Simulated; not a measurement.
# Sc5Pd4Ge6, PBE: a self-consistent calculation at fixed positions

Program: an electronic-structure code (development build), plane waves with its own PAW datasets. The cell is a crystal's, with a point defect. It was generated, and needn't be a real material.

## Input

Lengths are in Å, energies in eV and positions fractional. Keys for the starting density, mixing and convergence are left out.

```yaml
crystal:
  lattice:
    - [-2.08647, 4.914508, 6.786227]
    - [4.258203, 0.012369, 0.016875]
    - [2.115892, 4.971971, -6.818645]
  atoms:
    - { symbol: Sc, position: [0.01076, 0.979122, 0.98814] }
    - { symbol: Sc, position: [0.286191, 0.236315, 0.737355] }
    - { symbol: Pd, position: [0.725774, 0.698125, 0.290659] }
    - { symbol: Sc, position: [0.676213, 0.476021, 0.701311] }
    - { symbol: Sc, position: [0.31586, 0.539871, 0.316455] }
    - { symbol: Pd, position: [0.418383, 0.230777, 0.079451] }
    - { symbol: Sc, position: [0.913729, 0.159158, 0.583537] }
    - { symbol: Pd, position: [0.574422, 0.853711, 0.882553] }
    - { symbol: Pd, position: [0.089213, 0.860814, 0.430172] }
    - { symbol: Ge, position: [0.719327, 0.364734, 0.010787] }
    - { symbol: Ge, position: [0.991368, 0.347675, 0.270181] }
    - { symbol: Ge, position: [0.259501, 0.638937, 0.988498] }
    - { symbol: Ge, position: [0.026709, 0.629278, 0.725073] }
    - { symbol: Ge, position: [0.414435, 0.900642, 0.60418] }
    - { symbol: Ge, position: [0.566704, 0.113269, 0.386704] }
kpoints:
  mp_grid: { grid: [3, 5, 3], shift: [0.5, 0.0, 0.0] }
magnetization:
  spin_polarized: false
scf:
  occupations: { method: fermi_dirac }
  lower_state_search: "off"
hamiltonian:
  pseudopotentials: { kind: paw }
  xc: pbe
basis:
  ecutwfc: 420
```

## Result

- Free energy: -64348.5769 eV per cell, -4289.9051 eV per atom (its zero depends on the PAW datasets)
- Energy extrapolated to zero smearing: -64348.4117 eV per cell
- Valence electrons: 211
- k-points at the start of the run: 23
- Spin: not polarised

Electrons near each atom are the smooth valence density's integral over a sphere (radii in Å: Sc 1.40, Pd 1.40, Ge 1.40). The spheres may overlap, only waves up to 11 Å⁻¹ are summed, and the values aren't ionic charges.

| Atom | Electrons |
|---|---|
| Sc 1 | 9.33 |
| Sc 2 | 9.55 |
| Pd 3 | 17.06 |
| Sc 4 | 9.54 |
| Sc 5 | 9.51 |
| Pd 6 | 17.42 |
| Sc 7 | 9.75 |
| Pd 8 | 17.47 |
| Pd 9 | 17.36 |
| Ge 10 | 13.03 |
| Ge 11 | 13.07 |
| Ge 12 | 13.24 |
| Ge 13 | 13.30 |
| Ge 14 | 13.27 |
| Ge 15 | 13.04 |

Long-wave Fourier components of the smooth valence density, as its integral over the cell times exp(-iG·r), in electrons:

| h k l | d, Å | Re | Im |
|---|---|---|---|
| 0 0 1 | 8.026 | 3.30 | -4.68 |
| 1 0 0 | 7.976 | -10.7 | -1.50 |
| 1 0 -1 | 6.811 | -25.0 | 3.79 |
| 1 0 1 | 4.943 | -12.2 | -2.98 |
| 1 0 -2 | 4.136 | 0.57 | -11.8 |
| 2 0 -1 | 4.116 | -16.7 | -3.10 |
| 0 1 0 | 4.074 | 0.90 | 7.16 |
| 1 -1 -1 | 4.055 | 6.98 | 14.7 |
| 0 0 2 | 4.013 | 2.97 | 14.0 |
| 2 0 0 | 3.988 | 15.6 | -11.1 |
| 0 1 1 | 3.919 | -25.7 | -2.62 |
| 1 -1 0 | 3.902 | -15.2 | -12.6 |
| 2 0 -2 | 3.405 | -40.6 | 2.29 |
| 1 1 0 | 3.404 | -6.29 | 1.53 |

This state isn't known to be the ground state.
